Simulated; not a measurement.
# Sn4Li6, PBE: a self-consistent calculation at fixed positions

Program: an electronic-structure code (development build), plane waves with its own PAW datasets. The cell is a known structure type with other elements put in, at an estimated volume. It was generated, and needn't be a real material.

## Input

Lengths are in Å, energies in eV and positions fractional. Keys for the starting density, mixing and convergence are left out.

```yaml
crystal:
  lattice:
    - [3.866088, 3.959191, 0.0]
    - [3.866088, -3.959191, 0.0]
    - [2.042083, 0.0, -7.510928]
  atoms:
    - { symbol: Sn, position: [0.8777, 0.31344, 0.8396] }
    - { symbol: Sn, position: [0.68656, 0.1223, 0.6604] }
    - { symbol: Sn, position: [0.1223, 0.68656, 0.1604] }
    - { symbol: Sn, position: [0.31344, 0.8777, 0.3396] }
    - { symbol: Li, position: [0.75921, 0.66429, 0.51484] }
    - { symbol: Li, position: [0.33571, 0.24079, 0.98516] }
    - { symbol: Li, position: [0.24079, 0.33571, 0.48516] }
    - { symbol: Li, position: [0.66429, 0.75921, 0.01484] }
    - { symbol: Li, position: [0.16063, 0.83937, 0.75] }
    - { symbol: Li, position: [0.83937, 0.16063, 0.25] }
kpoints:
  mp_grid: { grid: [4, 4, 3], shift: [0.5, 0.5, 0.0] }
magnetization:
  spin_polarized: false
scf:
  occupations: { method: cold, width: 0.2955 }
  lower_state_search: "off"
hamiltonian:
  pseudopotentials: { kind: paw }
  xc: pbe
basis:
  ecutwfc: 420
```

## Result

- Free energy: -25324.3338 eV per cell, -2532.4334 eV per atom (its zero depends on the PAW datasets)
- Energy extrapolated to zero smearing: -25324.3317 eV per cell
- Valence electrons: 74
- k-points at the start of the run: 16
- Spin: not polarised

Electrons near each atom are the smooth valence density's integral over a sphere (radii in Å: Sn 1.40, Li 1.40). The spheres may overlap, only waves up to 11 Å⁻¹ are summed, and the values aren't ionic charges.

| Atom | Electrons |
|---|---|
| Sn 1 | 12.52 |
| Sn 2 | 12.52 |
| Sn 3 | 12.52 |
| Sn 4 | 12.52 |
| Li 5 | 2.52 |
| Li 6 | 2.52 |
| Li 7 | 2.52 |
| Li 8 | 2.52 |
| Li 9 | 2.47 |
| Li 10 | 2.47 |

Long-wave Fourier components of the smooth valence density, as its integral over the cell times exp(-iG·r), in electrons:

| h k l | d, Å | Re | Im |
|---|---|---|---|
| 0 1 0 | 5.430 | 8.07 | 0.00 |
| 1 0 0 | 5.430 | 8.07 | 0.00 |
| 0 1 1 | 4.864 | 16.0 | 0.00 |
| 1 0 1 | 4.864 | -16.0 | 0.00 |
| 0 1 -1 | 4.049 | -33.7 | 0.00 |
| 1 0 -1 | 4.049 | 33.7 | 0.00 |
| 1 -1 0 | 3.959 | -31.7 | 0.00 |
| 0 0 2 | 3.756 | -12.6 | 0.00 |
| 1 1 0 | 3.731 | 10.7 | 0.00 |
| 1 -1 1 | 3.502 | -8.31 | 0.00 |
| 1 -1 -1 | 3.502 | 8.31 | 0.00 |
| 0 1 2 | 3.408 | -1.29 | 0.00 |
| 1 0 2 | 3.408 | -1.29 | 0.00 |
| 1 1 2 | 3.082 | 12.1 | 0.00 |

This state isn't known to be the ground state.
